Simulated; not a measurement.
# SLu, PBE: a self-consistent calculation at fixed positions

Program: an electronic-structure code (development build), plane waves with its own PAW datasets. The cell is a known structure type with other elements put in, then strained and with its atoms displaced. It was generated, and needn't be a real material.

## Input

Lengths are in Å, energies in eV and positions fractional. Keys for the starting density, mixing and convergence are left out.

```yaml
crystal:
  lattice:
    - [-0.026988, 2.738375, 2.689765]
    - [2.782453, -0.039469, 2.702246]
    - [2.72746, 2.695863, 0.015524]
  atoms:
    - { symbol: S, position: [0.476981, 0.582545, 0.529129] }
    - { symbol: Lu, position: [0.073196, 0.949472, 0.978826] }
kpoints:
  mp_grid: { grid: [6, 6, 6], shift: [0.5, 0.5, 0.5] }
magnetization:
  spin_polarized: false
scf:
  occupations: { method: fermi_dirac }
  lower_state_search: "off"
hamiltonian:
  pseudopotentials: { kind: paw }
  xc: pbe
basis:
  ecutwfc: 420
```

## Result

- Free energy: -15637.1343 eV per cell, -7818.5672 eV per atom (its zero depends on the PAW datasets)
- Energy extrapolated to zero smearing: -15637.1157 eV per cell
- Valence electrons: 31
- k-points at the start of the run: 108
- Spin: not polarised

Electrons near each atom are the smooth valence density's integral over a sphere (radii in Å: S 1.32, Lu 1.40). The spheres may overlap, only waves up to 11 Å⁻¹ are summed, and the values aren't ionic charges.

| Atom | Electrons |
|---|---|
| S 1 | 5.65 |
| Lu 2 | 23.16 |

Long-wave Fourier components of the smooth valence density, as the integral over the cell of the density times exp(-iG·r), in electrons:

| h k l | d, Å | Re | Im |
|---|---|---|---|
| 0 1 0 | 3.193 | 14.4 | 7.10 |
| 1 0 0 | 3.174 | 13.0 | -8.36 |
| 1 1 1 | 3.134 | 15.2 | 1.40 |
| 0 0 1 | 3.110 | 14.6 | 2.87 |
| 0 1 1 | 2.767 | 16.4 | 5.66 |
| 1 0 1 | 2.736 | 17.6 | -5.32 |
| 1 1 0 | 2.688 | 17.9 | -3.06 |
| 1 -1 0 | 1.975 | 9.42 | -8.17 |
| 1 2 1 | 1.938 | 11.9 | 3.04 |
| 2 1 1 | 1.919 | 11.4 | -5.71 |
| 1 0 -1 | 1.918 | 10.5 | -6.45 |
| 1 1 2 | 1.917 | 12.3 | 1.02 |
| 0 1 -1 | 1.916 | 12.5 | 1.97 |
| 0 2 1 | 1.681 | 7.36 | 7.22 |

This state isn't known to be the ground state.
